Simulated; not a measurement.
# Gd2Pd2Al4, PBE: a self-consistent calculation at fixed positions

Program: an electronic-structure code (development build), plane waves with its own PAW datasets. The cell is a known structure type with other elements put in, then strained and with its atoms displaced. It was generated, and needn't be a real material.

## Input

Lengths are in Å, energies in eV and positions fractional. Keys for the starting density, mixing and convergence are left out.

```yaml
crystal:
  lattice:
    - [4.226642, 0.001426, -0.002546]
    - [2.111576, -5.177634, -0.001583]
    - [0.0043, -0.000428, -7.162823]
  atoms:
    - { symbol: Gd, position: [0.433337, 0.152725, 0.74029] }
    - { symbol: Gd, position: [0.547598, 0.852228, 0.259254] }
    - { symbol: Pd, position: [0.739814, 0.544832, 0.766872] }
    - { symbol: Pd, position: [0.315619, 0.437562, 0.231209] }
    - { symbol: Al, position: [0.150977, 0.691757, 0.955787] }
    - { symbol: Al, position: [0.859005, 0.324036, 0.44242] }
    - { symbol: Al, position: [0.808159, 0.326255, 0.052431] }
    - { symbol: Al, position: [0.152746, 0.709934, 0.557728] }
kpoints:
  mp_grid: { grid: [5, 4, 3], shift: [0.5, 0.5, 0.5] }
magnetization:
  spin_polarized: false
scf:
  occupations: { method: fermi_dirac }
  lower_state_search: "off"
hamiltonian:
  pseudopotentials: { kind: paw }
  xc: pbe
basis:
  ecutwfc: 420
```

## Result

- Free energy: -34751.1759 eV per cell, -4343.8970 eV per atom (its zero depends on the PAW datasets)
- Energy extrapolated to zero smearing: -34750.2900 eV per cell
- Valence electrons: 84
- k-points at the start of the run: 30
- Spin: not polarised

Electrons near each atom are the smooth valence density's integral over a sphere (radii in Å: Gd 1.40, Pd 1.40, Al 1.40). The spheres may overlap, only waves up to 11 Å⁻¹ are summed, and the values aren't ionic charges.

| Atom | Electrons |
|---|---|
| Gd 1 | 15.88 |
| Gd 2 | 15.91 |
| Pd 3 | 17.58 |
| Pd 4 | 17.63 |
| Al 5 | 2.27 |
| Al 6 | 2.14 |
| Al 7 | 2.44 |
| Al 8 | 2.07 |

Long-wave Fourier components of the smooth valence density, as its integral over the cell times exp(-iG·r), in electrons:

| h k l | d, Å | Re | Im |
|---|---|---|---|
| 0 0 1 | 7.163 | 1.90 | -0.09 |
| 0 1 0 | 5.178 | -14.7 | -1.66 |
| 0 1 1 | 4.197 | 6.39 | -0.91 |
| 0 1 -1 | 4.196 | -14.7 | 0.51 |
| 1 0 0 | 3.914 | -27.7 | -0.20 |
| 1 1 0 | 3.912 | -21.2 | -0.72 |
| 0 0 2 | 3.581 | -46.7 | -0.47 |
| 1 0 1 | 3.436 | -14.9 | 5.05 |
| 1 1 1 | 3.435 | 12.5 | -3.15 |
| 1 0 -1 | 3.433 | 15.7 | -4.65 |
| 1 1 -1 | 3.432 | -10.4 | 4.04 |
| 0 1 2 | 2.946 | 4.86 | 1.55 |
| 0 1 -2 | 2.945 | 12.1 | 1.26 |
| 1 -1 0 | 2.675 | 5.15 | -3.13 |

This state isn't known to be the ground state.
